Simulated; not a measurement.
# Bi2H2K4, revPBE: a self-consistent calculation at fixed positions

Program: an electronic-structure code (development build), plane waves with its own PAW datasets. The cell is a known structure type with other elements put in, then strained and with its atoms displaced. It was generated, and needn't be a real material.

## Input

Lengths are in Å, energies in eV and positions fractional. Keys for the starting density, mixing and convergence are left out.

```yaml
crystal:
  lattice:
    - [5.061326, 4.055224, -0.140332]
    - [4.972922, -3.943822, -0.241354]
    - [0.228795, -0.076309, -6.256442]
  atoms:
    - { symbol: Bi, position: [0.236583, 0.771237, 0.738034] }
    - { symbol: Bi, position: [0.711682, 0.207385, 0.239038] }
    - { symbol: H, position: [0.483139, 0.503638, 0.031888] }
    - { symbol: H, position: [0.512081, 0.513909, 0.45514] }
    - { symbol: K, position: [0.695584, 0.966064, 0.684433] }
    - { symbol: K, position: [0.335515, 0.019936, 0.271421] }
    - { symbol: K, position: [0.989571, 0.701817, 0.292755] }
    - { symbol: K, position: [0.998277, 0.322321, 0.755401] }
kpoints:
  mp_grid: { grid: [3, 3, 3], shift: [0.5, 0.0, 0.5] }
magnetization:
  spin_polarized: false
scf:
  occupations: { method: fermi_dirac, width: 0.0995 }
  lower_state_search: "off"
hamiltonian:
  pseudopotentials: { kind: paw }
  xc: revpbe
basis:
  ecutwfc: 420
```

## Result

- Free energy: -31009.0642 eV per cell, -3876.1330 eV per atom (its zero depends on the PAW datasets)
- Energy extrapolated to zero smearing: -31009.0504 eV per cell
- Valence electrons: 68
- k-points at the start of the run: 14
- Spin: not polarised

Electrons near each atom are the smooth valence density's integral over a sphere (radii in Å: Bi 1.40, H 0.66, K 1.40). The spheres may overlap, only waves up to 11 Å⁻¹ are summed, and the values aren't ionic charges.

| Atom | Electrons |
|---|---|
| Bi 1 | 12.89 |
| Bi 2 | 12.92 |
| H 3 | 0.49 |
| H 4 | 0.50 |
| K 5 | 7.90 |
| K 6 | 7.91 |
| K 7 | 7.86 |
| K 8 | 7.85 |

Long-wave Fourier components of the smooth valence density, as its integral over the cell times exp(-iG·r), in electrons:

| h k l | d, Å | Re | Im |
|---|---|---|---|
| 1 0 0 | 6.321 | 4.80 | 0.78 |
| 0 0 1 | 6.242 | -5.82 | -0.70 |
| 0 1 0 | 6.177 | 12.5 | 1.54 |
| 1 1 0 | 5.006 | 10.5 | 5.66 |
| 0 1 1 | 4.544 | -14.9 | -6.61 |
| 1 0 1 | 4.502 | 10.5 | 5.17 |
| 1 0 -1 | 4.383 | -11.1 | -5.88 |
| 0 1 -1 | 4.252 | 8.44 | -1.27 |
| 1 1 1 | 4.056 | 9.13 | -1.47 |
| 1 -1 0 | 3.998 | -26.3 | -1.84 |
| 1 1 -1 | 3.770 | -4.55 | -3.64 |
| 1 -1 -1 | 3.407 | 19.0 | 0.12 |
| 1 -1 1 | 3.327 | -16.9 | 0.56 |
| 2 0 0 | 3.160 | -10.1 | -3.10 |

This state isn't known to be the ground state.
